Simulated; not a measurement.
# MoF3, PBE +U: a self-consistent calculation at fixed positions

Program: an electronic-structure code (development build), plane waves with its own PAW datasets. The cell is a known structure type with other elements put in, at an estimated volume. It was generated, and needn't be a real material.

## Input

Lengths are in Å, energies in eV and positions fractional. Keys for the starting density, mixing and convergence are left out.

```yaml
crystal:
  lattice:
    - [4.10464436, 0.0, 0.0]
    - [0.0, 4.10464436, 0.0]
    - [0.0, 0.0, 4.10464436]
  atoms:
    - { symbol: Mo, position: [0.0, 0.0, 0.0], spin: 3.0 }
    - { symbol: F, position: [0.5, 0.0, 0.0] }
    - { symbol: F, position: [0.0, 0.5, 0.0] }
    - { symbol: F, position: [0.0, 0.0, 0.5] }
kpoints:
  mp_grid: { grid: [5, 5, 5], shift: [0.5, 0.5, 0.5] }
magnetization:
  spin_polarized: true
scf:
  occupations: { method: fermi_dirac, width: 0.0429 }
hamiltonian:
  pseudopotentials: { kind: paw }
  xc: pbe
  hubbard:
    projectors: all-electron-ortho-atomic
    sites: [{ species: Mo, l: d, u_eff: 3.68 }]
basis:
  ecutwfc: 420
```

## Result

- Free energy: -7379.6027 eV per cell, -1844.9007 eV per atom (its zero depends on the PAW datasets)
- Energy extrapolated to zero smearing: -7379.6027 eV per cell
- Valence electrons: 35
- k-points at the start of the run: 10
- Spin: collinear
- Total spin moment of the cell: about 3.0 μB

Electrons near each atom are the smooth valence density's integral over a sphere (radii in Å: Mo 1.40, F 0.96). The spheres may overlap, only waves up to 11 Å⁻¹ are summed, and the values aren't ionic charges. The spin moments are the program's own, from other spheres that don't overlap.

| Atom | Electrons | Spin moment, μB |
|---|---|---|
| Mo 1 | 12.59 | 1.73 |
| F 2 | 6.77 | 0.06 |
| F 3 | 6.77 | 0.06 |
| F 4 | 6.77 | 0.06 |

Eigenvalues of the Hubbard occupation matrices (spin up; spin down):

- Mo 1 4d: 0.22 0.22 0.98 0.98 0.98; 0.09 0.09 0.09 0.20 0.20

Long-wave Fourier components of the smooth valence density, as the integral over the cell of the density times exp(-iG·r), in electrons:

| h k l | d, Å | Re | Im |
|---|---|---|---|
| 0 0 1 | 4.105 | 15.8 | 0.00 |
| 0 1 0 | 4.105 | 15.8 | 0.00 |
| 1 0 0 | 4.105 | 15.8 | 0.00 |
| 0 1 1 | 2.902 | 1.94 | 0.00 |
| 0 1 -1 | 2.902 | 1.94 | 0.00 |
| 1 0 1 | 2.902 | 1.94 | 0.00 |
| 1 0 -1 | 2.902 | 1.94 | 0.00 |
| 1 1 0 | 2.902 | 1.94 | 0.00 |
| 1 -1 0 | 2.902 | 1.94 | 0.00 |
| 1 1 1 | 2.370 | -8.23 | 0.00 |
| 1 1 -1 | 2.370 | -8.23 | 0.00 |
| 1 -1 1 | 2.370 | -8.23 | 0.00 |
| 1 -1 -1 | 2.370 | -8.23 | 0.00 |
| 0 0 2 | 2.052 | 17.0 | 0.00 |

This state isn't known to be the ground state.
